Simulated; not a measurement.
# Sn2Li2Pd4, PBE: a self-consistent calculation at fixed positions

Program: an electronic-structure code (development build), plane waves with its own PAW datasets. The cell is strained, with displaced atoms. It was generated, and needn't be a real material.

## Input

Lengths are in Å, energies in eV and positions fractional. Keys for the starting density, mixing and convergence are left out.

```yaml
crystal:
  lattice:
    - [-6.075644, 3.068279, 2.940637]
    - [3.021721, -0.08524, 2.993674]
    - [2.982325, 3.003129, -0.045844]
  atoms:
    - { symbol: Sn, position: [0.996506, 0.006021, 0.004997] }
    - { symbol: Sn, position: [0.493126, 0.498216, 0.462532] }
    - { symbol: Li, position: [0.255321, 0.810504, 0.754208] }
    - { symbol: Li, position: [0.74921, 0.224715, 0.252826] }
    - { symbol: Pd, position: [0.119602, 0.35677, 0.389632] }
    - { symbol: Pd, position: [0.642911, 0.875369, 0.902041] }
    - { symbol: Pd, position: [0.386025, 0.122434, 0.131886] }
    - { symbol: Pd, position: [0.871827, 0.642162, 0.60794] }
kpoints:
  mp_grid: { grid: [3, 5, 5], shift: [0.5, 0.5, 0.5] }
magnetization:
  spin_polarized: false
scf:
  occupations: { method: fermi_dirac }
  lower_state_search: "off"
hamiltonian:
  pseudopotentials: { kind: paw }
  xc: pbe
basis:
  ecutwfc: 420
```

## Result

- Free energy: -40352.3872 eV per cell, -5044.0484 eV per atom (its zero depends on the PAW datasets)
- Energy extrapolated to zero smearing: -40352.3358 eV per cell
- Valence electrons: 106
- k-points at the start of the run: 38
- Spin: not polarised

Electrons near each atom are the smooth valence density's integral over a sphere (radii in Å: Sn 1.40, Li 1.40, Pd 1.40). The spheres may overlap, only waves up to 11 Å⁻¹ are summed, and the values aren't ionic charges.

| Atom | Electrons |
|---|---|
| Sn 1 | 12.76 |
| Sn 2 | 12.74 |
| Li 3 | 3.36 |
| Li 4 | 3.44 |
| Pd 5 | 17.60 |
| Pd 6 | 17.63 |
| Pd 7 | 17.61 |
| Pd 8 | 17.60 |

Long-wave Fourier components of the smooth valence density, as its integral over the cell times exp(-iG·r), in electrons:

| h k l | d, Å | Re | Im |
|---|---|---|---|
| 1 0 0 | 6.948 | 0.66 | 2.45 |
| 0 0 1 | 3.664 | -0.47 | -4.84 |
| 0 1 0 | 3.655 | 3.54 | -0.53 |
| 1 -1 -1 | 3.607 | -1.98 | 2.49 |
| 1 -1 0 | 3.550 | 17.6 | 0.49 |
| 1 0 -1 | 3.490 | 10.1 | -1.36 |
| 2 0 0 | 3.474 | 13.4 | 1.53 |
| 0 1 1 | 3.420 | 15.4 | 1.91 |
| 1 0 1 | 3.039 | -26.5 | 5.90 |
| 2 -1 -1 | 3.019 | -26.9 | 0.93 |
| 1 1 0 | 2.991 | -26.4 | 1.12 |
| 2 -1 0 | 2.826 | 0.35 | 3.90 |
| 2 0 -1 | 2.761 | -1.32 | 3.43 |
| 1 1 1 | 2.716 | -0.03 | 1.09 |

This state isn't known to be the ground state.
